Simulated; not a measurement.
# K4F8C2Te2, PBE: a self-consistent calculation at fixed positions

Program: an electronic-structure code (development build), plane waves with its own PAW datasets. The cell is a known structure type with other elements put in, then strained and with its atoms displaced. It was generated, and needn't be a real material.

## Input

Lengths are in Å, energies in eV and positions fractional. Keys for the starting density, mixing and convergence are left out.

```yaml
crystal:
  lattice:
    - [6.303849, 0.020079, 0.004957]
    - [3.129633, -6.961177, -0.009329]
    - [-0.005127, -0.011002, -6.486528]
  atoms:
    - { symbol: K, position: [0.598282, 0.837584, 0.774562] }
    - { symbol: K, position: [0.449417, 0.140505, 0.206925] }
    - { symbol: F, position: [0.6205, 0.236498, 0.540621] }
    - { symbol: F, position: [0.360577, 0.762532, 0.02938] }
    - { symbol: F, position: [0.877091, 0.780495, 0.485735] }
    - { symbol: F, position: [0.100773, 0.197225, 0.977875] }
    - { symbol: F, position: [0.320377, 0.780231, 0.468617] }
    - { symbol: F, position: [0.637752, 0.217028, 0.964579] }
    - { symbol: F, position: [0.13257, 0.225247, 0.567596] }
    - { symbol: F, position: [0.872993, 0.782308, 0.047474] }
    - { symbol: C, position: [0.756309, 0.463459, 0.760351] }
    - { symbol: C, position: [0.220171, 0.55796, 0.249022] }
    - { symbol: K, position: [0.239211, 0.524121, 0.74232] }
    - { symbol: K, position: [0.764495, 0.477178, 0.245154] }
    - { symbol: Te, position: [0.909288, 0.180091, 0.747671] }
    - { symbol: Te, position: [0.09216, 0.838908, 0.23536] }
kpoints:
  mp_grid: { grid: [3, 3, 3], shift: [0.5, 0.5, 0.5] }
magnetization:
  spin_polarized: false
scf:
  occupations: { method: fermi_dirac }
  lower_state_search: "off"
hamiltonian:
  pseudopotentials: { kind: paw }
  xc: pbe
basis:
  ecutwfc: 420
```

## Result

- Free energy: -27076.0032 eV per cell, -1692.2502 eV per atom (its zero depends on the PAW datasets)
- Energy extrapolated to zero smearing: -27075.7969 eV per cell
- Valence electrons: 132
- k-points at the start of the run: 14
- Spin: not polarised

Electrons near each atom are the smooth valence density's integral over a sphere (radii in Å: K 1.40, F 0.96, C 1.06, Te 1.40). The spheres may overlap, only waves up to 11 Å⁻¹ are summed, and the values aren't ionic charges.

| Atom | Electrons |
|---|---|
| K 1 | 7.93 |
| K 2 | 7.94 |
| F 3 | 6.68 |
| F 4 | 6.71 |
| F 5 | 6.66 |
| F 6 | 6.75 |
| F 7 | 6.71 |
| F 8 | 6.72 |
| F 9 | 6.73 |
| F 10 | 6.73 |
| C 11 | 3.49 |
| C 12 | 3.47 |
| K 13 | 7.82 |
| K 14 | 7.81 |
| Te 15 | 14.53 |
| Te 16 | 14.46 |

Long-wave Fourier components of the smooth valence density, as its integral over the cell times exp(-iG·r), in electrons:

| h k l | d, Å | Re | Im |
|---|---|---|---|
| 0 1 0 | 6.971 | 9.45 | 0.57 |
| 0 0 1 | 6.487 | 4.62 | 2.08 |
| 1 0 0 | 5.758 | 14.1 | 1.12 |
| 1 1 0 | 5.730 | 17.2 | 1.09 |
| 0 1 1 | 4.757 | 25.0 | -1.59 |
| 0 1 -1 | 4.741 | -18.3 | 1.79 |
| 1 0 -1 | 4.312 | 10.0 | 1.68 |
| 1 0 1 | 4.300 | -13.5 | 1.96 |
| 1 1 -1 | 4.295 | -11.5 | -0.50 |
| 1 1 1 | 4.294 | 11.0 | -3.54 |
| 1 -1 0 | 3.752 | -8.64 | -1.92 |
| 1 2 0 | 3.729 | -9.46 | 0.54 |
| 0 2 0 | 3.486 | -42.6 | -1.02 |
| 1 -1 -1 | 3.253 | 35.9 | -0.97 |

This state isn't known to be the ground state.
